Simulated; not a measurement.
# Cd2C4N4Sc3SnB, r2SCAN: a self-consistent calculation at fixed positions

Program: an electronic-structure code (development build), plane waves with its own PAW datasets. The cell is a stack of two films. It was generated, and needn't be a real material.

## Input

Lengths are in Å, energies in eV and positions fractional. Keys for the starting density, mixing and convergence are left out.

```yaml
crystal:
  lattice:
    - [5.536366, -0.067083, 0.082751]
    - [-0.078765, 6.403477, -0.10651]
    - [0.159958, -0.175348, 10.412596]
  atoms:
    - { symbol: Cd, position: [0.3057, 0.609083, 0.070451] }
    - { symbol: C, position: [0.993939, 0.291021, 0.545219] }
    - { symbol: C, position: [0.62522, 0.914146, 0.546486] }
    - { symbol: C, position: [0.609081, 0.300211, 0.279645] }
    - { symbol: C, position: [0.997644, 0.925445, 0.283447] }
    - { symbol: Cd, position: [0.811766, 0.09747, 0.409447] }
    - { symbol: "N", position: [0.103038, 0.40004, 0.618238] }
    - { symbol: "N", position: [0.501135, 0.818492, 0.612679] }
    - { symbol: "N", position: [0.504217, 0.393349, 0.203771] }
    - { symbol: "N", position: [0.095834, 0.802628, 0.20062] }
    - { symbol: Sc, position: [0.96799, 0.308576, 0.91846] }
    - { symbol: Sc, position: [0.473132, 0.550356, 0.789421] }
    - { symbol: Sc, position: [0.480927, 0.066395, 0.793938] }
    - { symbol: Sn, position: [0.979759, 0.80342, 0.916706] }
    - { symbol: B, position: [0.480523, 0.297025, 0.921623] }
kpoints:
  mp_grid: { grid: [3, 3, 2], shift: [0.0, 0.5, 0.0] }
magnetization:
  spin_polarized: false
scf:
  occupations: { method: methfessel_paxton, width: 0.1521 }
  lower_state_search: "off"
hamiltonian:
  pseudopotentials: { kind: paw }
  xc: r2scan
basis:
  ecutwfc: 500
```

## Result

- Free energy: -31691.7009 eV per cell, -2112.7801 eV per atom (its zero depends on the PAW datasets)
- Energy extrapolated to zero smearing: -31691.7047 eV per cell
- Valence electrons: 126
- k-points at the start of the run: 10
- Spin: not polarised

Electrons near each atom are the smooth valence density's integral over a sphere (radii in Å: Cd 1.40, C 1.06, N 1.02, Sc 1.40, Sn 1.40, B 1.15). The spheres may overlap, only waves up to 11 Å⁻¹ are summed, and the values aren't ionic charges.

| Atom | Electrons |
|---|---|
| Cd 1 | 18.77 |
| C 2 | 4.52 |
| C 3 | 4.70 |
| C 4 | 4.48 |
| C 5 | 4.28 |
| Cd 6 | 19.24 |
| N 7 | 5.22 |
| N 8 | 5.40 |
| N 9 | 5.27 |
| N 10 | 5.11 |
| Sc 11 | 9.24 |
| Sc 12 | 9.46 |
| Sc 13 | 9.68 |
| Sn 14 | 12.21 |
| B 15 | 2.80 |

Long-wave Fourier components of the smooth valence density, as its integral over the cell times exp(-iG·r), in electrons:

| h k l | d, Å | Re | Im |
|---|---|---|---|
| 0 0 1 | 10.405 | 16.4 | 6.25 |
| 0 1 0 | 6.399 | 0.54 | 0.13 |
| 1 0 0 | 5.533 | 0.84 | -0.33 |
| 0 1 -1 | 5.533 | -24.8 | 22.3 |
| 0 1 1 | 5.373 | -26.5 | 16.4 |
| 0 0 2 | 5.202 | 7.93 | 16.2 |
| 1 0 1 | 4.947 | 2.52 | -35.9 |
| 1 0 -1 | 4.826 | -4.61 | -18.3 |
| 1 -1 0 | 4.236 | -8.19 | 28.3 |
| 1 1 0 | 4.138 | 30.8 | 24.7 |
| 0 1 -2 | 4.103 | -18.6 | -20.9 |
| 1 -1 1 | 3.985 | 3.64 | -16.7 |
| 0 1 2 | 3.973 | 17.5 | 26.0 |
| 1 -1 -1 | 3.863 | 2.44 | -14.8 |

This state isn't known to be the ground state.
